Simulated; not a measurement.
# MnC2N2S2, r2SCAN +U: a self-consistent calculation at fixed positions

Program: an electronic-structure code (development build), plane waves with its own PAW datasets. The cell is a known structure type with other elements put in, at an estimated volume. It was generated, and needn't be a real material.

## Input

Lengths are in Å, energies in eV and positions fractional. Keys for the starting density, mixing and convergence are left out.

```yaml
crystal:
  lattice:
    - [0.0, 3.80187265, 0.0]
    - [5.40722575, -1.90093683, 0.0]
    - [1.72005035, 0.0, -6.05352664]
  atoms:
    - { symbol: Mn, position: [0.0, 0.0, 0.0], spin: 4.5 }
    - { symbol: C, position: [0.76443, 0.52886, 0.78138] }
    - { symbol: C, position: [0.23557, 0.47114, 0.21862] }
    - { symbol: "N", position: [0.86195, 0.7239, 0.82706] }
    - { symbol: "N", position: [0.13805, 0.2761, 0.17294] }
    - { symbol: S, position: [0.61852, 0.23704, 0.73194] }
    - { symbol: S, position: [0.38148, 0.76296, 0.26806] }
kpoints:
  mp_grid: { grid: [5, 4, 3], shift: [0.0, 0.5, 0.5] }
magnetization:
  spin_polarized: true
scf:
  occupations: { method: fermi_dirac }
hamiltonian:
  pseudopotentials: { kind: paw }
  xc: r2scan
  hubbard:
    projectors: atomic
    sites: [{ species: Mn, l: d, u: 4.27, j: 0.84 }]
total_charge: -2
basis:
  ecutwfc: 500
```

## Result

- Free energy: -6974.9459 eV per cell, -996.4208 eV per atom (its zero depends on the PAW datasets)
- Energy extrapolated to zero smearing: -6974.9126 eV per cell
- Valence electrons: 47
- k-points at the start of the run: 30
- Spin: collinear
- Total spin moment of the cell: about 3.0 μB

Electrons near each atom are the smooth valence density's integral over a sphere (radii in Å: Mn 1.40, C 1.06, N 1.02, S 1.32). The spheres may overlap, only waves up to 11 Å⁻¹ are summed, and the values aren't ionic charges. The spin moments are the program's own, from other spheres that don't overlap.

| Atom | Electrons | Spin moment, μB |
|---|---|---|
| Mn 1 | 14.50 | 3.35 |
| C 2 | 4.93 | -0.07 |
| C 3 | 4.93 | -0.07 |
| N 4 | 5.46 | -0.01 |
| N 5 | 5.46 | -0.01 |
| S 6 | 5.78 | 0.00 |
| S 7 | 5.78 | 0.00 |

Eigenvalues of the Hubbard occupation matrices (spin up; spin down):

- Mn 1 3d: 0.95 0.97 0.98 0.99 0.99; 0.04 0.10 0.15 0.26 0.68

Long-wave Fourier components of the smooth valence density, as its integral over the cell times exp(-iG·r), in electrons:

| h k l | d, Å | Re | Im |
|---|---|---|---|
| 0 0 1 | 6.053 | 18.0 | 0.00 |
| 0 1 0 | 5.201 | 5.96 | 0.00 |
| 0 1 1 | 4.618 | 10.6 | 0.00 |
| 1 0 0 | 3.571 | 12.1 | 0.00 |
| 1 -1 0 | 3.571 | 12.0 | 0.00 |
| 0 1 -1 | 3.500 | 10.8 | 0.00 |
| 1 0 1 | 3.210 | 0.09 | 0.00 |
| 1 -1 -1 | 3.210 | 0.13 | 0.00 |
| 0 0 2 | 3.027 | -2.63 | 0.00 |
| 0 1 2 | 2.996 | 7.66 | 0.00 |
| 1 0 -1 | 2.957 | 25.2 | 0.00 |
| 1 -1 1 | 2.957 | 25.2 | 0.00 |
| 0 2 1 | 2.669 | 12.1 | 0.00 |
| 0 2 0 | 2.601 | 3.28 | 0.00 |

This state isn't known to be the ground state.
